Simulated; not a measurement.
# Ag5Sn2, a composed functional: a self-consistent calculation at fixed positions

Program: an electronic-structure code (development build), plane waves with its own PAW datasets. The cell is a crystal's, with a point defect. It was generated, and needn't be a real material.

## Input

Lengths are in Å, energies in eV and positions fractional. Keys for the starting density, mixing and convergence are left out.

```yaml
crystal:
  lattice:
    - [6.07747, 0.146955, 0.174203]
    - [0.117707, 4.692548, -0.046773]
    - [0.151327, -0.050727, 5.12941]
  atoms:
    - { symbol: Ag, position: [0.003158, 0.145948, 0.685998] }
    - { symbol: Ag, position: [0.523659, 0.211582, 0.675514] }
    - { symbol: Ag, position: [0.000598, 0.752991, 0.343032] }
    - { symbol: Ag, position: [0.240312, 0.725288, 0.835907] }
    - { symbol: Ag, position: [0.796374, 0.228781, 0.17914] }
    - { symbol: Sn, position: [0.288935, 0.205983, 0.136454] }
    - { symbol: Sn, position: [0.787879, 0.755243, 0.853175] }
kpoints:
  mp_grid: { grid: [3, 4, 4], shift: [0.0, 0.0, 0.0] }
magnetization:
  spin_polarized: false
scf:
  occupations: { method: fermi_dirac }
  lower_state_search: "off"
hamiltonian:
  pseudopotentials: { kind: paw }
  xc:
    exchange: { pbe: { weight: 1.0, kappa: 0.966, mu: 0.1786 } }
    correlation: pbesol
basis:
  ecutwfc: 420
```

## Result

- Free energy: -49844.8703 eV per cell, -7120.6958 eV per atom (its zero depends on the PAW datasets)
- Energy extrapolated to zero smearing: -49844.8417 eV per cell
- Valence electrons: 123
- k-points at the start of the run: 26
- Spin: not polarised

Electrons near each atom are the smooth valence density's integral over a sphere (radii in Å: Ag 1.40, Sn 1.40). The spheres may overlap, only waves up to 11 Å⁻¹ are summed, and the values aren't ionic charges.

| Atom | Electrons |
|---|---|
| Ag 1 | 18.34 |
| Ag 2 | 18.06 |
| Ag 3 | 18.18 |
| Ag 4 | 18.18 |
| Ag 5 | 18.12 |
| Sn 6 | 12.23 |
| Sn 7 | 12.39 |

Long-wave Fourier components of the smooth valence density, as its integral over the cell times exp(-iG·r), in electrons:

| h k l | d, Å | Re | Im |
|---|---|---|---|
| 1 0 0 | 6.064 | 23.0 | 1.46 |
| 0 0 1 | 5.122 | 6.81 | 15.7 |
| 0 1 0 | 4.688 | 16.7 | -11.7 |
| 1 0 1 | 4.032 | 3.56 | -14.1 |
| 1 0 -1 | 3.804 | -13.8 | 8.24 |
| 1 1 0 | 3.802 | 17.2 | 20.4 |
| 1 -1 0 | 3.622 | -6.01 | -15.6 |
| 0 1 -1 | 3.497 | 0.89 | -1.80 |
| 0 1 1 | 3.421 | -7.69 | 8.89 |
| 1 1 1 | 3.081 | 1.67 | -2.15 |
| 1 -1 1 | 3.033 | -10.3 | 11.0 |
| 2 0 0 | 3.032 | -0.18 | 8.77 |
| 1 1 -1 | 3.025 | -3.48 | -11.9 |
| 1 -1 -1 | 2.887 | 3.93 | 4.06 |

This state isn't known to be the ground state.
